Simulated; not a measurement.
# Ba2FeMoO6, a composed functional: a self-consistent calculation at fixed positions

Program: an electronic-structure code (development build), plane waves with its own PAW datasets. The cell matches entry 1533033 of the Crystallography Open Database, at 1.033 times its volume per atom.

## Input

Lengths are in Å, energies in eV and positions fractional. Keys for the starting density, mixing and convergence are left out.

```yaml
crystal:
  lattice:
    - [0.0, 4.078171, 4.078171]
    - [4.078171, 0.0, 4.078171]
    - [4.078171, 4.078171, 0.0]
  atoms:
    - { symbol: Ba, position: [0.25, 0.25, 0.25] }
    - { symbol: Ba, position: [0.75, 0.75, 0.75] }
    - { symbol: Fe, position: [0.5, 0.5, 0.5] }
    - { symbol: Mo, position: [0.0, 0.0, 0.0] }
    - { symbol: O, position: [0.7568, 0.2432, 0.2432] }
    - { symbol: O, position: [0.2432, 0.7568, 0.2432] }
    - { symbol: O, position: [0.2432, 0.7568, 0.7568] }
    - { symbol: O, position: [0.7568, 0.2432, 0.7568] }
    - { symbol: O, position: [0.2432, 0.2432, 0.7568] }
    - { symbol: O, position: [0.7568, 0.7568, 0.2432] }
kpoints:
  mp_grid: { grid: [4, 4, 4], shift: [0.0, 0.0, 0.0] }
magnetization:
  spin_polarized: false
scf:
  occupations: { method: cold, width: 0.0455 }
  lower_state_search: "off"
hamiltonian:
  pseudopotentials: { kind: paw }
  xc: { exchange: rpbe, correlation: none }
basis:
  ecutwfc: 420
```

## Result

- Free energy: -24484.5920 eV per cell, -2448.4592 eV per atom (its zero depends on the PAW datasets)
- Energy extrapolated to zero smearing: -24484.5920 eV per cell
- Valence electrons: 86
- k-points at the start of the run: 8
- Spin: not polarised

Electrons near each atom are the smooth valence density's integral over a sphere (radii in Å: Ba 1.40, Fe 1.40, Mo 1.40, O 0.95). The spheres may overlap, only waves up to 11 Å⁻¹ are summed, and the values aren't ionic charges.

| Atom | Electrons |
|---|---|
| Ba 1 | 7.41 |
| Ba 2 | 7.41 |
| Fe 3 | 15.65 |
| Mo 4 | 13.22 |
| O 5 | 5.70 |
| O 6 | 5.70 |
| O 7 | 5.70 |
| O 8 | 5.70 |
| O 9 | 5.70 |
| O 10 | 5.70 |

Long-wave Fourier components of the smooth valence density, as its integral over the cell times exp(-iG·r), in electrons:

| h k l | d, Å | Re | Im |
|---|---|---|---|
| 0 0 1 | 4.709 | -1.78 | 0.00 |
| 0 1 0 | 4.709 | -1.78 | 0.00 |
| 1 0 0 | 4.709 | -1.78 | 0.00 |
| 1 1 1 | 4.709 | -1.78 | 0.00 |
| 0 1 1 | 4.078 | 22.3 | 0.00 |
| 1 0 1 | 4.078 | 22.3 | 0.00 |
| 1 1 0 | 4.078 | 22.3 | 0.00 |
| 0 1 -1 | 2.884 | 15.9 | 0.00 |
| 1 0 -1 | 2.884 | 15.9 | 0.00 |
| 1 1 2 | 2.884 | 15.9 | 0.00 |
| 1 2 1 | 2.884 | 15.9 | 0.00 |
| 1 -1 0 | 2.884 | 15.9 | 0.00 |
| 2 1 1 | 2.884 | 15.9 | 0.00 |
| 0 1 2 | 2.459 | -4.40 | 0.00 |

This state isn't known to be the ground state.
